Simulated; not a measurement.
# SnSmNi, PBE: a self-consistent calculation at fixed positions

Program: an electronic-structure code (development build), plane waves with its own PAW datasets. The cell is a known structure type with other elements put in, at an estimated volume. It was generated, and needn't be a real material.

## Input

Lengths are in Å, energies in eV and positions fractional. Keys for the starting density, mixing and convergence are left out.

```yaml
crystal:
  lattice:
    - [0.0, 3.28486421, 3.28486421]
    - [3.28486421, 0.0, 3.28486421]
    - [3.28486421, 3.28486421, 0.0]
  atoms:
    - { symbol: Sn, position: [0.0, 0.0, 0.0], spin: 0.6 }
    - { symbol: Sm, position: [0.5, 0.5, 0.5], spin: 0.0 }
    - { symbol: Ni, position: [0.25, 0.25, 0.25], spin: 4.83 }
kpoints:
  mp_grid: { grid: [5, 5, 5], shift: [0.0, 0.0, 0.0] }
magnetization:
  spin_polarized: true
scf:
  occupations: { method: fermi_dirac }
  lower_state_search: "off"
hamiltonian:
  pseudopotentials: { kind: paw }
  xc: pbe
basis:
  ecutwfc: 420
```

## Result

- Free energy: -20109.8002 eV per cell, -6703.2667 eV per atom (its zero depends on the PAW datasets)
- Valence electrons: 48
- Spin: collinear
- Total spin moment of the cell: about -5.7 μB

Electrons near each atom are the smooth valence density's integral over a sphere (radii in Å: Sn 1.40, Sm 1.40, Ni 1.38). The spheres may overlap, only waves up to 11 Å⁻¹ are summed, and the values aren't ionic charges. The spin moments are the program's own, from other spheres that don't overlap.

| Atom | Electrons | Spin moment, μB |
|---|---|---|
| Sn 1 | 12.27 | 0.00 |
| Sm 2 | 13.76 | -5.43 |
| Ni 3 | 17.60 | 0.07 |

Long-wave Fourier components of the smooth valence density, as the integral over the cell of the density times exp(-iG·r), in electrons:

| h k l | d, Å | Re | Im |
|---|---|---|---|
| 0 0 1 | 3.793 | -0.83 | -15.0 |
| 0 1 0 | 3.793 | -0.83 | -15.0 |
| 1 0 0 | 3.793 | -0.83 | -15.0 |
| 1 1 1 | 3.793 | -0.83 | 15.0 |
| 0 1 1 | 3.285 | 4.01 | 0.00 |
| 1 0 1 | 3.285 | 4.01 | 0.00 |
| 1 1 0 | 3.285 | 4.01 | 0.00 |
| 0 1 -1 | 2.323 | 24.5 | 0.00 |
| 1 0 -1 | 2.323 | 24.5 | 0.00 |
| 1 1 2 | 2.323 | 24.5 | 0.00 |
| 1 2 1 | 2.323 | 24.5 | 0.00 |
| 1 -1 0 | 2.323 | 24.5 | 0.00 |
| 2 1 1 | 2.323 | 24.5 | 0.00 |
| 0 1 2 | 1.981 | 0.05 | 10.3 |

This state isn't known to be the ground state. An open f shell has many self-consistent states, and a run often ends in a higher one.
